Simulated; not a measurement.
# Se2K2Cu2, PBE with spin-orbit coupling: a self-consistent calculation at fixed positions

Program: an electronic-structure code (development build), plane waves with its own PAW datasets. The cell matches entry 7221372 of the Crystallography Open Database, at 0.964 times its volume per atom.

## Input

Lengths are in Å, energies in eV and positions fractional. Keys for the starting density, mixing and convergence are left out.

```yaml
crystal:
  lattice:
    - [4.12874209, 0.0, 0.0]
    - [-2.06437104, 3.5755993, 0.0]
    - [0.0, 0.0, 9.42301424]
  atoms:
    - { symbol: Se, position: [0.3333, 0.6667, 0.25] }
    - { symbol: Se, position: [0.6666, 0.3333, 0.75] }
    - { symbol: K, position: [0.0, 0.0, 0.0] }
    - { symbol: K, position: [0.0, 0.0, 0.5] }
    - { symbol: Cu, position: [0.3333, 0.6667, 0.75], spin: 1, spin_axis: [0.0, 0.0, 1.0] }
    - { symbol: Cu, position: [0.6666, 0.3333, 0.25], spin: 1, spin_axis: [0.0, 0.0, 1.0] }
kpoints:
  mp_grid: { grid: [5, 5, 2], shift: [0.0, 0.0, 0.5] }
magnetization:
  noncollinear: true
  spin_orbit: true
scf:
  occupations: { method: gaussian, width: 0.0616 }
hamiltonian:
  pseudopotentials: { kind: paw_fr }
  xc: pbe
basis:
  ecutwfc: 420
```

## Result

- Free energy: -27269.1676 eV per cell, -4544.8613 eV per atom (its zero depends on the PAW datasets)
- Energy extrapolated to zero smearing: -27269.1676 eV per cell
- Valence electrons: 88
- k-points at the start of the run: 15
- Spin: spinor wavefunctions, with every site's spin moment under 0.01 μB

Electrons near each atom are the smooth valence density's integral over a sphere (radii in Å: Se 1.40, K 1.40, Cu 1.40). The spheres may overlap, only waves up to 11 Å⁻¹ are summed, and the values aren't ionic charges.

| Atom | Electrons |
|---|---|
| Se 1 | 15.14 |
| Se 2 | 15.14 |
| K 3 | 7.89 |
| K 4 | 7.89 |
| Cu 5 | 18.57 |
| Cu 6 | 18.57 |

Long-wave Fourier components of the smooth valence density, as its integral over the cell times exp(-iG·r), in electrons:

| h k l | d, Å | Re | Im |
|---|---|---|---|
| 0 0 2 | 4.712 | -47.3 | 0.00 |
| 0 1 0 | 3.576 | -16.1 | 0.00 |
| 1 0 0 | 3.576 | -16.1 | -0.01 |
| 1 -1 0 | 3.576 | -16.1 | -0.01 |
| 0 1 1 | 3.343 | -6.18 | 0.00 |
| 0 1 -1 | 3.343 | 6.18 | 0.00 |
| 1 0 1 | 3.343 | 6.18 | 0.00 |
| 1 0 -1 | 3.343 | -6.18 | 0.00 |
| 1 -1 1 | 3.343 | -6.18 | 0.00 |
| 1 -1 -1 | 3.343 | 6.18 | 0.00 |
| 0 1 2 | 2.848 | 34.4 | 0.00 |
| 0 1 -2 | 2.848 | 34.4 | 0.00 |
| 1 0 2 | 2.848 | 34.4 | 0.01 |
| 1 0 -2 | 2.848 | 34.4 | 0.01 |

This state isn't known to be the ground state.
